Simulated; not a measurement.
# TlAlF4, PBE: a self-consistent calculation at fixed positions

Program: an electronic-structure code (development build), plane waves with its own PAW datasets. The cell matches entry 1000222 of the Crystallography Open Database, at 0.975 times its volume per atom.

## Input

Lengths are in Å, energies in eV and positions fractional. Keys for the starting density, mixing and convergence are left out.

```yaml
crystal:
  lattice:
    - [3.617881, 0.0, 0.0]
    - [0.0, 3.617881, 0.0]
    - [0.0, 0.0, 6.358654]
  atoms:
    - { symbol: Tl, position: [0.5, 0.5, 0.5] }
    - { symbol: Al, position: [0.0, 0.0, 0.0] }
    - { symbol: F, position: [0.5, 0.0, 0.0] }
    - { symbol: F, position: [0.0, 0.5, 0.0] }
    - { symbol: F, position: [0.0, 0.0, 0.2737] }
    - { symbol: F, position: [0.0, 0.0, 0.7263] }
kpoints:
  mp_grid: { grid: [5, 5, 3], shift: [0.5, 0.5, 0.5] }
magnetization:
  spin_polarized: false
scf:
  occupations: { method: gaussian, width: 0.2905 }
  lower_state_search: "off"
hamiltonian:
  pseudopotentials: { kind: paw }
  xc: pbe
basis:
  ecutwfc: 420
```

## Result

- Free energy: -15221.7414 eV per cell, -2536.9569 eV per atom (its zero depends on the PAW datasets)
- Energy extrapolated to zero smearing: -15221.7414 eV per cell
- Valence electrons: 44
- k-points at the start of the run: 12
- Spin: not polarised

Electrons near each atom are the smooth valence density's integral over a sphere (radii in Å: Tl 1.40, Al 1.40, F 0.96). The spheres may overlap, only waves up to 11 Å⁻¹ are summed, and the values aren't ionic charges.

| Atom | Electrons |
|---|---|
| Tl 1 | 11.09 |
| Al 2 | 5.07 |
| F 3 | 6.83 |
| F 4 | 6.83 |
| F 5 | 6.77 |
| F 6 | 6.77 |

Long-wave Fourier components of the smooth valence density, as its integral over the cell times exp(-iG·r), in electrons:

| h k l | d, Å | Re | Im |
|---|---|---|---|
| 0 0 1 | 6.359 | 2.35 | 0.00 |
| 0 1 0 | 3.618 | 4.57 | 0.00 |
| 1 0 0 | 3.618 | 4.57 | 0.00 |
| 0 0 2 | 3.179 | 8.27 | 0.00 |
| 0 1 1 | 3.144 | 6.05 | 0.00 |
| 0 1 -1 | 3.144 | 6.05 | 0.00 |
| 1 0 1 | 3.144 | 6.05 | 0.00 |
| 1 0 -1 | 3.144 | 6.05 | 0.00 |
| 1 1 0 | 2.558 | 5.91 | 0.00 |
| 1 -1 0 | 2.558 | 5.91 | 0.00 |
| 0 1 2 | 2.388 | -14.3 | 0.00 |
| 0 1 -2 | 2.388 | -14.3 | 0.00 |
| 1 0 2 | 2.388 | -14.3 | 0.00 |
| 1 0 -2 | 2.388 | -14.3 | 0.00 |

This state isn't known to be the ground state.
